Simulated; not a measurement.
# Zr2Ge2Te8, PBE: a self-consistent calculation at fixed positions

Program: an electronic-structure code (development build), plane waves with its own PAW datasets. The cell is strained, with displaced atoms. It was generated, and needn't be a real material.

## Input

Lengths are in Å, energies in eV and positions fractional. Keys for the starting density, mixing and convergence are left out.

```yaml
crystal:
  lattice:
    - [3.902661, -0.007823, 0.004504]
    - [1.966988, -7.866817, 0.00141]
    - [-0.012446, -0.001163, -10.826731]
  atoms:
    - { symbol: Zr, position: [0.361366, 0.304948, 0.208965] }
    - { symbol: Zr, position: [0.610506, 0.696679, 0.723166] }
    - { symbol: Ge, position: [0.202627, 0.558468, 0.043432] }
    - { symbol: Ge, position: [0.78944, 0.458436, 0.540365] }
    - { symbol: Te, position: [0.958004, 0.026676, 0.260584] }
    - { symbol: Te, position: [0.041887, 0.968565, 0.754115] }
    - { symbol: Te, position: [0.912243, 0.210573, 0.030015] }
    - { symbol: Te, position: [0.113642, 0.799823, 0.542345] }
    - { symbol: Te, position: [0.70387, 0.55471, 0.297691] }
    - { symbol: Te, position: [0.246073, 0.447486, 0.791772] }
    - { symbol: Te, position: [0.378757, 0.235028, 0.499799] }
    - { symbol: Te, position: [0.666875, 0.758458, 0.990052] }
kpoints:
  mp_grid: { grid: [5, 3, 2], shift: [0.5, 0.0, 0.0] }
magnetization:
  spin_polarized: false
scf:
  occupations: { method: fermi_dirac }
  lower_state_search: "off"
hamiltonian:
  pseudopotentials: { kind: paw }
  xc: pbe
basis:
  ecutwfc: 420
```

## Result

- Free energy: -72801.9083 eV per cell, -6066.8257 eV per atom (its zero depends on the PAW datasets)
- Energy extrapolated to zero smearing: -72801.8923 eV per cell
- Valence electrons: 180
- k-points at the start of the run: 16
- Spin: not polarised

Electrons near each atom are the smooth valence density's integral over a sphere (radii in Å: Zr 1.40, Ge 1.40, Te 1.40). The spheres may overlap, only waves up to 11 Å⁻¹ are summed, and the values aren't ionic charges.

| Atom | Electrons |
|---|---|
| Zr 1 | 10.12 |
| Zr 2 | 10.21 |
| Ge 3 | 13.01 |
| Ge 4 | 12.90 |
| Te 5 | 14.06 |
| Te 6 | 14.19 |
| Te 7 | 14.13 |
| Te 8 | 14.20 |
| Te 9 | 14.18 |
| Te 10 | 14.19 |
| Te 11 | 14.14 |
| Te 12 | 14.25 |

Long-wave Fourier components of the smooth valence density, as its integral over the cell times exp(-iG·r), in electrons:

| h k l | d, Å | Re | Im |
|---|---|---|---|
| 0 0 1 | 10.827 | -0.02 | 2.22 |
| 0 1 0 | 7.863 | -20.6 | 1.73 |
| 0 1 1 | 6.363 | -20.7 | 3.37 |
| 0 1 -1 | 6.361 | 18.1 | 2.55 |
| 0 0 2 | 5.413 | 5.28 | -13.3 |
| 0 1 2 | 4.459 | -11.0 | -0.90 |
| 0 1 -2 | 4.458 | -9.60 | -1.35 |
| 0 2 0 | 3.931 | 3.04 | -1.04 |
| 1 1 0 | 3.791 | 11.3 | -0.66 |
| 1 0 0 | 3.784 | 17.9 | -0.72 |
| 0 2 1 | 3.696 | -21.4 | -15.1 |
| 0 2 -1 | 3.695 | 14.5 | -12.8 |
| 0 0 3 | 3.609 | 1.58 | 1.25 |
| 1 1 -1 | 3.581 | -0.99 | 5.97 |

This state isn't known to be the ground state.
